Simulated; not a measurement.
# F4Ni2, a composed functional: a self-consistent calculation at fixed positions

Program: an electronic-structure code (development build), plane waves with its own PAW datasets. The cell is strained, with displaced atoms. It was generated, and needn't be a real material.

## Input

Lengths are in Å, energies in eV and positions fractional. Keys for the starting density, mixing and convergence are left out.

```yaml
crystal:
  lattice:
    - [4.600197, -0.088177, 0.028692]
    - [-0.088177, 4.585923, 0.035532]
    - [0.019028, 0.023564, 2.985369]
  atoms:
    - { symbol: F, position: [0.304883, 0.300486, 0.003837], spin: 0.0 }
    - { symbol: F, position: [0.181001, 0.800769, 0.49453], spin: 0.0 }
    - { symbol: F, position: [0.702163, 0.693804, 0.990211], spin: 0.0 }
    - { symbol: F, position: [0.799998, 0.196977, 0.501028], spin: 0.0 }
    - { symbol: Ni, position: [0.00874, 0.988779, 0.002026], spin: 2.0 }
    - { symbol: Ni, position: [0.498622, 0.496706, 0.512681], spin: -2.0 }
kpoints:
  mp_grid: { grid: [4, 4, 6], shift: [0, 0, 0] }
magnetization:
  spin_polarized: true
scf:
  occupations: { method: fermi_dirac }
hamiltonian:
  pseudopotentials: { kind: paw }
  xc:
    exchange: pbe
    correlation: pbe
    exx: { coeff: 0.475, omega: 0.155 }
basis:
  ecutwfc: 420
```

## Result

- Free energy: -14911.2165 eV per cell, -2485.2027 eV per atom (its zero depends on the PAW datasets)
- Energy extrapolated to zero smearing: -14911.2165 eV per cell
- Valence electrons: 64
- k-points at the start of the run: 52
- Spin: collinear
- Total spin moment of the cell: about 0.0 μB

Electrons near each atom are the smooth valence density's integral over a sphere (radii in Å: F 0.96, Ni 1.38). The spheres may overlap, only waves up to 11 Å⁻¹ are summed, and the values aren't ionic charges. The spin moments are the program's own, from other spheres that don't overlap.

| Atom | Electrons | Spin moment, μB |
|---|---|---|
| F 1 | 6.86 | -0.03 |
| F 2 | 6.86 | 0.03 |
| F 3 | 6.85 | -0.02 |
| F 4 | 6.82 | 0.02 |
| Ni 5 | 17.92 | 1.78 |
| Ni 6 | 17.75 | -1.78 |

Long-wave Fourier components of the smooth valence density, as its integral over the cell times exp(-iG·r), in electrons:

| h k l | d, Å | Re | Im |
|---|---|---|---|
| 1 0 0 | 4.597 | 0.60 | -0.58 |
| 0 1 0 | 4.583 | -0.13 | 0.70 |
| 1 -1 0 | 3.310 | 30.5 | -2.84 |
| 1 1 0 | 3.185 | 29.8 | 1.41 |
| 0 0 1 | 2.985 | 0.03 | 0.95 |
| 0 1 1 | 2.520 | 17.9 | -0.21 |
| 1 0 1 | 2.519 | 17.2 | -1.98 |
| 1 0 -1 | 2.489 | 18.3 | 0.52 |
| 0 1 -1 | 2.483 | 18.1 | 2.27 |
| 2 0 0 | 2.299 | 9.18 | -1.57 |
| 0 2 0 | 2.292 | 8.64 | 1.77 |
| 1 -1 -1 | 2.219 | 15.8 | -2.32 |
| 1 -1 1 | 2.214 | 15.6 | -0.26 |
| 1 1 1 | 2.200 | -15.6 | -0.21 |

This state isn't known to be the ground state.
